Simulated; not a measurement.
# Te4Na8, a composed functional: a self-consistent calculation at fixed positions

Program: an electronic-structure code (development build), plane waves with its own PAW datasets. The cell is a known structure type with other elements put in, at an estimated volume, with no exact symmetry. It was generated, and needn't be a real material.

## Input

Lengths are in Å, energies in eV and positions fractional. Keys for the starting density, mixing and convergence are left out.

```yaml
crystal:
  lattice:
    - [6.91592817, 0.04027119, 0.00898663]
    - [0.02473821, 4.20725374, 0.01215594]
    - [0.0107523, 0.02367683, 8.21402302]
  atoms:
    - { symbol: Te, position: [0.235969, 0.235592, 0.897037] }
    - { symbol: Te, position: [0.251857, 0.7875, 0.389751] }
    - { symbol: Te, position: [0.760011, 0.257445, 0.601691] }
    - { symbol: Te, position: [0.745291, 0.713305, 0.111814] }
    - { symbol: Na, position: [0.145185, 0.250964, 0.576758] }
    - { symbol: Na, position: [0.369584, 0.762863, 0.079262] }
    - { symbol: Na, position: [0.640106, 0.246563, 0.922438] }
    - { symbol: Na, position: [0.843431, 0.733628, 0.433024] }
    - { symbol: Na, position: [0.016963, 0.253796, 0.186924] }
    - { symbol: Na, position: [0.478635, 0.742756, 0.678299] }
    - { symbol: Na, position: [0.516969, 0.210491, 0.317692] }
    - { symbol: Na, position: [0.981724, 0.734618, 0.814363] }
kpoints:
  mp_grid: { grid: [3, 4, 3], shift: [0.0, 0.0, 0.0] }
magnetization:
  spin_polarized: false
scf:
  occupations: { method: gaussian, width: 0.0276 }
  lower_state_search: "off"
hamiltonian:
  pseudopotentials: { kind: paw }
  xc: { exchange: b88, correlation: pbe }
basis:
  ecutwfc: 420
```

## Result

- Free energy: -39917.1872 eV per cell, -3326.4323 eV per atom (its zero depends on the PAW datasets)
- Energy extrapolated to zero smearing: -39917.1872 eV per cell
- Valence electrons: 136
- k-points at the start of the run: 19
- Spin: not polarised

Electrons near each atom are the smooth valence density's integral over a sphere (radii in Å: Te 1.40, Na 1.40). The spheres may overlap, only waves up to 11 Å⁻¹ are summed, and the values aren't ionic charges.

| Atom | Electrons |
|---|---|
| Te 1 | 14.43 |
| Te 2 | 14.45 |
| Te 3 | 14.47 |
| Te 4 | 14.45 |
| Na 5 | 8.70 |
| Na 6 | 8.71 |
| Na 7 | 8.63 |
| Na 8 | 8.74 |
| Na 9 | 8.46 |
| Na 10 | 8.42 |
| Na 11 | 8.49 |
| Na 12 | 8.46 |

Long-wave Fourier components of the smooth valence density, as its integral over the cell times exp(-iG·r), in electrons:

| h k l | d, Å | Re | Im |
|---|---|---|---|
| 0 0 1 | 8.214 | -1.05 | -1.02 |
| 1 0 0 | 6.916 | 0.33 | 0.53 |
| 1 0 1 | 5.297 | -4.34 | 1.47 |
| 1 0 -1 | 5.284 | -4.85 | -3.18 |
| 0 1 0 | 4.207 | 1.14 | -0.47 |
| 0 0 2 | 4.107 | 8.49 | -0.80 |
| 0 1 1 | 3.753 | 12.3 | -2.42 |
| 0 1 -1 | 3.736 | -16.9 | 1.64 |
| 1 1 0 | 3.613 | -3.78 | -10.4 |
| 1 -1 0 | 3.576 | -2.40 | -4.23 |
| 1 0 2 | 3.535 | 21.4 | 1.44 |
| 1 0 -2 | 3.527 | -22.3 | 0.58 |
| 2 0 0 | 3.458 | -21.3 | -0.64 |
| 1 1 1 | 3.315 | -16.6 | 1.52 |

This state isn't known to be the ground state.
